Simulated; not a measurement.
# H2S7Te2, a composed functional: a self-consistent calculation at fixed positions

Program: an electronic-structure code (development build), plane waves with its own PAW datasets. The cell is a crystal's, with a point defect. It was generated, and needn't be a real material.

## Input

Lengths are in Å, energies in eV and positions fractional. Keys for the starting density, mixing and convergence are left out.

```yaml
crystal:
  lattice:
    - [5.723838, 0.029901, 0.017288]
    - [0.030221, 5.733758, 0.026188]
    - [0.027889, 0.0418, 9.12429]
  atoms:
    - { symbol: H, position: [0.498754, 0.993719, 0.506207] }
    - { symbol: S, position: [0.194991, 0.252687, 0.128488] }
    - { symbol: S, position: [0.796751, 0.73576, 0.131805] }
    - { symbol: S, position: [0.198336, 0.738184, 0.872776] }
    - { symbol: S, position: [0.801581, 0.256683, 0.874699] }
    - { symbol: H, position: [0.002138, 0.002875, 0.995952] }
    - { symbol: S, position: [0.746354, 0.809535, 0.628497] }
    - { symbol: S, position: [0.264517, 0.199519, 0.624617] }
    - { symbol: S, position: [0.253979, 0.796924, 0.366679] }
    - { symbol: Te, position: [0.999043, 0.50143, 0.01173] }
    - { symbol: Te, position: [0.997965, 0.004692, 0.496486] }
kpoints:
  mp_grid: { grid: [3, 3, 2], shift: [0.0, 0.5, 0.0] }
magnetization:
  spin_polarized: false
scf:
  occupations: { method: fermi_dirac }
  lower_state_search: "off"
hamiltonian:
  pseudopotentials: { kind: paw }
  xc: { exchange: { rpw86: 0.18, slater: 0.82 }, correlation: lda }
total_charge: -1
basis:
  ecutwfc: 420
```

## Result

- Free energy: -19935.8776 eV per cell, -1812.3525 eV per atom (its zero depends on the PAW datasets)
- Energy extrapolated to zero smearing: -19935.7777 eV per cell
- Valence electrons: 77
- k-points at the start of the run: 10
- Spin: not polarised

Electrons near each atom are the smooth valence density's integral over a sphere (radii in Å: H 0.66, S 1.32, Te 1.40). The spheres may overlap, only waves up to 11 Å⁻¹ are summed, and the values aren't ionic charges.

| Atom | Electrons |
|---|---|
| H 1 | 0.44 |
| S 2 | 5.52 |
| S 3 | 5.53 |
| S 4 | 5.39 |
| S 5 | 5.35 |
| H 6 | 0.41 |
| S 7 | 5.34 |
| S 8 | 5.29 |
| S 9 | 5.32 |
| Te 10 | 15.06 |
| Te 11 | 14.55 |

Long-wave Fourier components of the smooth valence density, as its integral over the cell times exp(-iG·r), in electrons:

| h k l | d, Å | Re | Im |
|---|---|---|---|
| 0 0 1 | 9.124 | 3.87 | 2.22 |
| 0 1 0 | 5.733 | 5.16 | 4.20 |
| 1 0 0 | 5.723 | 32.0 | -4.57 |
| 0 1 1 | 4.875 | -25.4 | -0.51 |
| 1 0 1 | 4.862 | 2.51 | 1.50 |
| 1 0 -1 | 4.835 | 8.90 | 4.49 |
| 0 1 -1 | 4.835 | -31.5 | -4.24 |
| 0 0 2 | 4.562 | 24.5 | -5.41 |
| 1 1 0 | 4.072 | -3.92 | -1.31 |
| 1 -1 0 | 4.030 | 3.18 | -0.69 |
| 1 1 1 | 3.733 | -19.4 | 3.34 |
| 1 1 -1 | 3.704 | -16.3 | -2.41 |
| 1 -1 -1 | 3.689 | -21.8 | 2.05 |
| 1 -1 1 | 3.683 | -23.5 | -1.95 |

This state isn't known to be the ground state.
